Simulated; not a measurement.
# Zr2Al4C5, a composed functional: a self-consistent calculation at fixed positions

Program: an electronic-structure code (development build), plane waves with its own PAW datasets. The cell is strained, with displaced atoms. It was generated, and needn't be a real material.

## Input

Lengths are in Å, energies in eV and positions fractional. Keys for the starting density, mixing and convergence are left out.

```yaml
crystal:
  lattice:
    - [3.408466, -0.016625, 0.003478]
    - [-1.718631, 2.966313, 0.008849]
    - [-1.694743, 1.044551, 13.775351]
  atoms:
    - { symbol: Zr, position: [0.641795, 0.338866, 0.88491] }
    - { symbol: Al, position: [0.16026, 0.836774, 0.531591] }
    - { symbol: Al, position: [0.364272, 0.61401, 0.052329] }
    - { symbol: C, position: [0.020359, 0.961184, 0.013233] }
    - { symbol: C, position: [0.260401, 0.774671, 0.782306] }
    - { symbol: Al, position: [0.134376, 0.975144, 0.200046] }
    - { symbol: Zr, position: [0.983638, 0.109839, 0.699017] }
    - { symbol: C, position: [0.553052, 0.493099, 0.585156] }
    - { symbol: C, position: [0.447159, 0.609948, 0.208255] }
    - { symbol: Al, position: [0.38229, 0.445229, 0.346964] }
    - { symbol: C, position: [0.10664, 0.91757, 0.384174] }
kpoints:
  mp_grid: { grid: [6, 6, 2], shift: [0.5, 0.5, 0.5] }
magnetization:
  spin_polarized: false
scf:
  occupations: { method: fermi_dirac }
  lower_state_search: "off"
hamiltonian:
  pseudopotentials: { kind: paw }
  xc:
    exchange: { pbe: { weight: 1.0, kappa: 1.148, mu: 0.2039 } }
    correlation: pbesol
basis:
  ecutwfc: 420
```

## Result

- Free energy: -11783.8022 eV per cell, -1071.2547 eV per atom (its zero depends on the PAW datasets)
- Energy extrapolated to zero smearing: -11783.7521 eV per cell
- Valence electrons: 56
- k-points at the start of the run: 36
- Spin: not polarised

Electrons near each atom are the smooth valence density's integral over a sphere (radii in Å: Zr 1.40, Al 1.40, C 1.06). The spheres may overlap, only waves up to 11 Å⁻¹ are summed, and the values aren't ionic charges.

| Atom | Electrons |
|---|---|
| Zr 1 | 10.06 |
| Al 2 | 2.65 |
| Al 3 | 2.79 |
| C 4 | 3.83 |
| C 5 | 3.92 |
| Al 6 | 2.88 |
| Zr 7 | 10.35 |
| C 8 | 3.81 |
| C 9 | 4.10 |
| Al 10 | 3.34 |
| C 11 | 3.98 |

Long-wave Fourier components of the smooth valence density, as its integral over the cell times exp(-iG·r), in electrons:

| h k l | d, Å | Re | Im |
|---|---|---|---|
| 0 0 1 | 13.773 | 3.57 | 12.4 |
| 0 0 2 | 6.887 | -6.51 | 2.08 |
| 0 0 3 | 4.591 | 3.01 | 1.63 |
| 0 0 4 | 3.443 | -2.54 | 5.05 |
| 1 -1 -1 | 2.958 | -4.11 | -1.28 |
| 0 1 0 | 2.949 | 1.88 | -2.37 |
| 1 -1 0 | 2.935 | 7.08 | -3.69 |
| 1 0 0 | 2.935 | 1.59 | -0.63 |
| 0 1 1 | 2.931 | 5.25 | -0.11 |
| 1 0 -1 | 2.909 | 1.52 | 0.05 |
| 1 -1 -2 | 2.852 | -9.31 | 0.05 |
| 0 1 -1 | 2.838 | -7.88 | -3.29 |
| 1 0 1 | 2.833 | -6.16 | 5.16 |
| 0 1 2 | 2.791 | 0.33 | -1.02 |

This state isn't known to be the ground state.
